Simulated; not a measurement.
# Mn2Ba2Ge2, a composed functional: a self-consistent calculation at fixed positions

Program: an electronic-structure code (development build), plane waves with its own PAW datasets. The cell matches entry 9008362 of the Crystallography Open Database, at 1.007 times its volume per atom.

## Input

Lengths are in Å, energies in eV and positions fractional. Keys for the starting density, mixing and convergence are left out.

```yaml
crystal:
  lattice:
    - [4.509864, 0.0, 0.0]
    - [0.0, 4.509864, 0.0]
    - [0.0, 0.0, 7.937361]
  atoms:
    - { symbol: Mn, position: [0.0, 0.0, 0.0] }
    - { symbol: Mn, position: [0.5, 0.5, 0.0] }
    - { symbol: Ba, position: [0.5, 0.0, 0.668] }
    - { symbol: Ba, position: [0.0, 0.5, 0.332] }
    - { symbol: Ge, position: [0.5, 0.0, 0.1905] }
    - { symbol: Ge, position: [0.0, 0.5, 0.8095] }
kpoints:
  mp_grid: { grid: [4, 4, 3], shift: [0.0, 0.0, 0.0] }
magnetization:
  spin_polarized: false
scf:
  occupations: { method: cold, width: 0.2125 }
  lower_state_search: "off"
hamiltonian:
  pseudopotentials: { kind: paw }
  xc: { exchange: { rpw86: 0.25, rpbe: 0.75 }, correlation: pbe }
basis:
  ecutwfc: 420
```

## Result

- Free energy: -28371.4839 eV per cell, -4728.5806 eV per atom (its zero depends on the PAW datasets)
- Energy extrapolated to zero smearing: -28371.4803 eV per cell
- Valence electrons: 78
- k-points at the start of the run: 12
- Spin: not polarised

Electrons near each atom are the smooth valence density's integral over a sphere (radii in Å: Mn 1.40, Ba 1.40, Ge 1.40). The spheres may overlap, only waves up to 11 Å⁻¹ are summed, and the values aren't ionic charges.

| Atom | Electrons |
|---|---|
| Mn 1 | 14.13 |
| Mn 2 | 14.13 |
| Ba 3 | 7.38 |
| Ba 4 | 7.38 |
| Ge 5 | 12.89 |
| Ge 6 | 12.89 |

Long-wave Fourier components of the smooth valence density, as its integral over the cell times exp(-iG·r), in electrons:

| h k l | d, Å | Re | Im |
|---|---|---|---|
| 0 0 1 | 7.937 | 29.9 | 0.00 |
| 0 0 2 | 3.969 | 2.05 | 0.00 |
| 0 1 1 | 3.921 | 0.00 | -11.8 |
| 0 1 -1 | 3.921 | 0.00 | 11.8 |
| 1 0 1 | 3.921 | 0.00 | 11.8 |
| 1 0 -1 | 3.921 | 0.00 | -11.8 |
| 1 1 0 | 3.189 | -6.22 | 0.00 |
| 1 -1 0 | 3.189 | -6.22 | 0.00 |
| 0 1 2 | 2.979 | 0.00 | -18.8 |
| 0 1 -2 | 2.979 | 0.00 | 18.8 |
| 1 0 2 | 2.979 | 0.00 | 18.8 |
| 1 0 -2 | 2.979 | 0.00 | -18.8 |
| 1 1 1 | 2.959 | 17.0 | 0.00 |
| 1 1 -1 | 2.959 | 17.0 | 0.00 |

This state isn't known to be the ground state.
